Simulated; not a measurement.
# Co3YbB2, r2SCAN: a self-consistent calculation at fixed positions

Program: an electronic-structure code (development build), plane waves with its own PAW datasets. The cell is a known structure type with other elements put in, then strained and with its atoms displaced. It was generated, and needn't be a real material.

## Input

Lengths are in Å, energies in eV and positions fractional. Keys for the starting density, mixing and convergence are left out.

```yaml
crystal:
  lattice:
    - [4.147372, 6.875552, 0.030177]
    - [-3.896593, 6.730765, -0.090186]
    - [0.05549, -0.015973, 3.736105]
  atoms:
    - { symbol: Co, position: [0.472039, 0.523138, 0.612212] }
    - { symbol: Co, position: [0.496014, 0.969196, 0.571249] }
    - { symbol: Co, position: [0.9883, 0.530796, 0.444214] }
    - { symbol: Yb, position: [0.985255, 0.056144, 0.938145] }
    - { symbol: B, position: [0.343457, 0.272352, 0.083733] }
    - { symbol: B, position: [0.648025, 0.676687, 0.974741] }
kpoints:
  mp_grid: { grid: [3, 3, 5], shift: [0.0, 0.0, 0.0] }
magnetization:
  spin_polarized: false
scf:
  occupations: { method: gaussian, width: 0.2759 }
  lower_state_search: standard
hamiltonian:
  pseudopotentials: { kind: paw }
  xc: r2scan
basis:
  ecutwfc: 500
```

## Result

- Free energy: -29493.1020 eV per cell, -4915.5170 eV per atom (its zero depends on the PAW datasets)
- Energy extrapolated to zero smearing: -29492.7283 eV per cell
- Valence electrons: 81
- k-points at the start of the run: 23
- Spin: not polarised

Electrons near each atom are the smooth valence density's integral over a sphere (radii in Å: Co 1.39, Yb 1.40, B 1.15). The spheres may overlap, only waves up to 11 Å⁻¹ are summed, and the values aren't ionic charges.

| Atom | Electrons |
|---|---|
| Co 1 | 15.74 |
| Co 2 | 15.82 |
| Co 3 | 15.73 |
| Yb 4 | 21.83 |
| B 5 | 1.91 |
| B 6 | 1.96 |

Long-wave Fourier components of the smooth valence density, as its integral over the cell times exp(-iG·r), in electrons:

| h k l | d, Å | Re | Im |
|---|---|---|---|
| 1 0 0 | 7.033 | 2.95 | -0.09 |
| 0 1 0 | 6.811 | 3.10 | 0.69 |
| 1 1 0 | 6.800 | 2.44 | -7.27 |
| 1 -1 0 | 4.019 | 6.24 | 10.8 |
| 2 1 0 | 4.012 | 7.86 | -1.18 |
| 1 2 0 | 3.888 | 4.87 | -17.9 |
| 0 0 1 | 3.735 | -15.9 | 16.5 |
| 2 0 0 | 3.516 | 55.9 | 10.5 |
| 0 2 0 | 3.405 | 48.4 | -16.0 |
| 2 2 0 | 3.400 | 52.7 | -5.80 |
| 1 0 1 | 3.328 | 24.3 | -9.18 |
| 0 1 -1 | 3.317 | 24.7 | -19.3 |
| 1 1 -1 | 3.287 | 23.7 | -17.9 |
| 1 0 -1 | 3.270 | 23.0 | 14.6 |

This state isn't known to be the ground state.
